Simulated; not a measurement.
# Si2K2Tl, a composed functional with spin-orbit coupling: a self-consistent calculation at fixed positions

Program: an electronic-structure code (development build), plane waves with its own PAW datasets. The cell is a known structure type with other elements put in, at an estimated volume. It was generated, and needn't be a real material.

## Input

Lengths are in Å, energies in eV and positions fractional. Keys for the starting density, mixing and convergence are left out.

```yaml
crystal:
  lattice:
    - [0.0, 0.0, 4.500345]
    - [4.813147, -3.193578, 2.250173]
    - [4.813147, 3.193578, -2.250173]
  atoms:
    - { symbol: Si, position: [0.7898, 0.7102, 0.2898] }
    - { symbol: Si, position: [0.2102, 0.2898, 0.7102] }
    - { symbol: K, position: [0.5, 0.71145, 0.71145] }
    - { symbol: K, position: [0.5, 0.28855, 0.28855] }
    - { symbol: Tl, position: [0.0, 0.0, 0.0] }
kpoints:
  mp_grid: { grid: [3, 2, 2], shift: [0, 0, 0] }
magnetization:
  noncollinear: true
  spin_orbit: true
scf:
  occupations: { method: fermi_dirac }
hamiltonian:
  pseudopotentials: { kind: paw_fr }
  xc:
    exchange: pbe
    correlation: pbe
    exx: { coeff: 0.46, omega: 0.299 }
basis:
  ecutwfc: 420
```

## Result

The hybrid ran on the mesh above. Its free energy and density were then corrected to a 5×4×4 mesh, by adding the change that a PBE run showed between the two meshes.

- Free energy: -15786.9956 eV per cell, -3157.3991 eV per atom (its zero depends on the PAW datasets)
- Valence electrons: 39
- k-points at the start of the run: 6
- Spin: spinor wavefunctions, with every site's spin moment under 0.01 μB

Electrons near each atom are the smooth valence density's integral over a sphere (radii in Å: Si 1.40, K 1.40, Tl 1.40). The spheres may overlap, only waves up to 11 Å⁻¹ are summed, and the values aren't ionic charges.

| Atom | Electrons |
|---|---|
| Si 1 | 2.97 |
| Si 2 | 2.97 |
| K 3 | 7.89 |
| K 4 | 7.89 |
| Tl 5 | 11.31 |

Long-wave Fourier components of the smooth valence density, as its integral over the cell times exp(-iG·r), in electrons:

| h k l | d, Å | Re | Im |
|---|---|---|---|
| 0 0 1 | 5.322 | 5.59 | 0.00 |
| 0 1 0 | 5.322 | 5.59 | 0.00 |
| 0 1 1 | 4.813 | 2.74 | 0.00 |
| 1 0 -1 | 4.077 | 7.94 | 0.00 |
| 1 1 0 | 4.077 | 7.94 | 0.00 |
| 1 0 0 | 3.679 | -2.63 | 0.00 |
| 1 1 -1 | 3.679 | -2.62 | 0.00 |
| 0 1 -1 | 3.194 | 15.8 | 0.00 |
| 1 0 -2 | 2.923 | 15.9 | 0.00 |
| 1 1 1 | 2.923 | 15.9 | 0.00 |
| 1 2 0 | 2.923 | 15.9 | 0.00 |
| 1 -1 -1 | 2.923 | 15.9 | 0.00 |
| 0 1 2 | 2.867 | 12.7 | 0.00 |
| 0 2 1 | 2.867 | 12.7 | 0.00 |

This state isn't known to be the ground state.
